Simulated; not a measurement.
# Sc4Ni2Se10, r2SCAN: a self-consistent calculation at fixed positions

Program: an electronic-structure code (development build), plane waves with its own PAW datasets. The cell is a known structure type with other elements put in, at an estimated volume. It was generated, and needn't be a real material.

## Input

Lengths are in Å, energies in eV and positions fractional. Keys for the starting density, mixing and convergence are left out.

```yaml
crystal:
  lattice:
    - [3.464754, 0.0, 0.0]
    - [0.0, 5.89623, 0.0]
    - [-0.144649, 0.0, 15.636593]
  atoms:
    - { symbol: Sc, position: [0.7559, 0.5182, 0.88681] }
    - { symbol: Sc, position: [0.7441, 0.5182, 0.61319] }
    - { symbol: Sc, position: [0.2441, 0.4818, 0.11319] }
    - { symbol: Sc, position: [0.2559, 0.4818, 0.38681] }
    - { symbol: Ni, position: [0.25, 0.533, 0.75] }
    - { symbol: Ni, position: [0.75, 0.467, 0.25] }
    - { symbol: Se, position: [0.2441, 0.257, 0.96328] }
    - { symbol: Se, position: [0.2559, 0.257, 0.53672] }
    - { symbol: Se, position: [0.7559, 0.743, 0.03672] }
    - { symbol: Se, position: [0.7441, 0.743, 0.46328] }
    - { symbol: Se, position: [0.2465, 0.818, 0.85148] }
    - { symbol: Se, position: [0.2535, 0.818, 0.64852] }
    - { symbol: Se, position: [0.7535, 0.182, 0.14852] }
    - { symbol: Se, position: [0.7465, 0.182, 0.35148] }
    - { symbol: Se, position: [0.75, 0.259, 0.75] }
    - { symbol: Se, position: [0.25, 0.741, 0.25] }
kpoints:
  mp_grid: { grid: [5, 3, 2], shift: [0.5, 0.5, 0.5] }
magnetization:
  spin_polarized: false
scf:
  occupations: { method: fermi_dirac, width: 0.0676 }
  lower_state_search: "off"
hamiltonian:
  pseudopotentials: { kind: paw }
  xc: r2scan
basis:
  ecutwfc: 500
```

## Result

- Free energy: -75049.4026 eV per cell, -4690.5877 eV per atom (its zero depends on the PAW datasets)
- Energy extrapolated to zero smearing: -75049.3336 eV per cell
- Valence electrons: 240
- k-points at the start of the run: 10
- Spin: not polarised

Electrons near each atom are the smooth valence density's integral over a sphere (radii in Å: Sc 1.40, Ni 1.38, Se 1.40). The spheres may overlap, only waves up to 11 Å⁻¹ are summed, and the values aren't ionic charges.

| Atom | Electrons |
|---|---|
| Sc 1 | 9.89 |
| Sc 2 | 9.89 |
| Sc 3 | 9.89 |
| Sc 4 | 9.89 |
| Ni 5 | 18.01 |
| Ni 6 | 18.01 |
| Se 7 | 15.05 |
| Se 8 | 15.05 |
| Se 9 | 15.05 |
| Se 10 | 15.05 |
| Se 11 | 15.10 |
| Se 12 | 15.10 |
| Se 13 | 15.10 |
| Se 14 | 15.10 |
| Se 15 | 15.11 |
| Se 16 | 15.11 |

Long-wave Fourier components of the smooth valence density, as its integral over the cell times exp(-iG·r), in electrons:

| h k l | d, Å | Re | Im |
|---|---|---|---|
| 0 0 2 | 7.818 | -22.0 | 0.00 |
| 0 1 0 | 5.896 | -49.4 | 0.00 |
| 0 1 1 | 5.517 | -9.65 | 0.00 |
| 0 1 -1 | 5.517 | 9.65 | 0.00 |
| 0 1 2 | 4.708 | 19.0 | 0.00 |
| 0 1 -2 | 4.708 | 19.0 | 0.00 |
| 0 0 4 | 3.909 | 14.6 | 0.00 |
| 0 1 3 | 3.905 | -4.99 | 0.00 |
| 0 1 -3 | 3.905 | 4.99 | 0.00 |
| 1 0 -1 | 3.389 | -32.3 | 0.00 |
| 1 0 1 | 3.376 | 38.4 | 0.00 |
| 0 1 4 | 3.258 | -20.2 | 0.00 |
| 0 1 -4 | 3.258 | -20.2 | 0.00 |
| 1 1 0 | 2.987 | 20.4 | 0.00 |

This state isn't known to be the ground state.
